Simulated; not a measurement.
# Cu2S4, r2SCAN +U: a self-consistent calculation at fixed positions

Program: an electronic-structure code (development build), plane waves with its own PAW datasets. The cell is a known structure type with other elements put in, at an estimated volume. It was generated, and needn't be a real material.

## Input

Lengths are in Å, energies in eV and positions fractional. Keys for the starting density, mixing and convergence are left out.

```yaml
crystal:
  lattice:
    - [0.0, 5.88493453, 0.0]
    - [3.39767354, 0.0, 0.0]
    - [0.0, 0.0, 5.22269622]
  atoms:
    - { symbol: Cu, position: [0.0, 0.0, 0.0] }
    - { symbol: Cu, position: [0.5, 0.5, 0.0] }
    - { symbol: S, position: [0.33335, 0.99995, 0.7369] }
    - { symbol: S, position: [0.83335, 0.49995, 0.7369] }
    - { symbol: S, position: [0.16665, 0.50005, 0.2631] }
    - { symbol: S, position: [0.66665, 5.0e-05, 0.2631] }
kpoints:
  mp_grid: { grid: [3, 5, 4], shift: [0.5, 0.0, 0.5] }
magnetization:
  spin_polarized: true
scf:
  occupations: { method: fermi_dirac, width: 0.0209 }
hamiltonian:
  pseudopotentials: { kind: paw }
  xc: r2scan
  hubbard:
    projectors: all-electron-ortho-atomic
    sites: [{ species: Cu, l: d, u_eff: 5.13 }]
basis:
  ecutwfc: 500
```

## Result

- Free energy: -16882.2806 eV per cell, -2813.7134 eV per atom (its zero depends on the PAW datasets)
- Energy extrapolated to zero smearing: -16882.2785 eV per cell
- Valence electrons: 62
- k-points at the start of the run: 30
- Spin: collinear, with every site's spin moment under 0.01 μB

Electrons near each atom are the smooth valence density's integral over a sphere (radii in Å: Cu 1.40, S 1.32). The spheres may overlap, only waves up to 11 Å⁻¹ are summed, and the values aren't ionic charges.

| Atom | Electrons |
|---|---|
| Cu 1 | 18.73 |
| Cu 2 | 18.73 |
| S 3 | 5.11 |
| S 4 | 5.11 |
| S 5 | 5.11 |
| S 6 | 5.11 |

Long-wave Fourier components of the smooth valence density, as the integral over the cell of the density times exp(-iG·r), in electrons:

| h k l | d, Å | Re | Im |
|---|---|---|---|
| 0 0 1 | 5.223 | 32.8 | 0.00 |
| 1 1 0 | 2.942 | 24.0 | 0.00 |
| 1 -1 0 | 2.942 | 24.0 | 0.00 |
| 2 0 0 | 2.942 | 24.0 | 0.00 |
| 0 0 2 | 2.611 | 19.5 | 0.00 |
| 1 1 1 | 2.564 | 33.4 | 0.00 |
| 1 1 -1 | 2.564 | 20.8 | 0.00 |
| 1 -1 1 | 2.564 | 33.4 | 0.00 |
| 1 -1 -1 | 2.564 | 20.8 | 0.00 |
| 2 0 1 | 2.564 | 20.9 | 0.00 |
| 2 0 -1 | 2.564 | 33.4 | 0.00 |
| 1 1 2 | 1.953 | 23.4 | 0.00 |
| 1 1 -2 | 1.953 | 24.1 | 0.00 |
| 1 -1 2 | 1.953 | 23.4 | 0.00 |

This state isn't known to be the ground state.
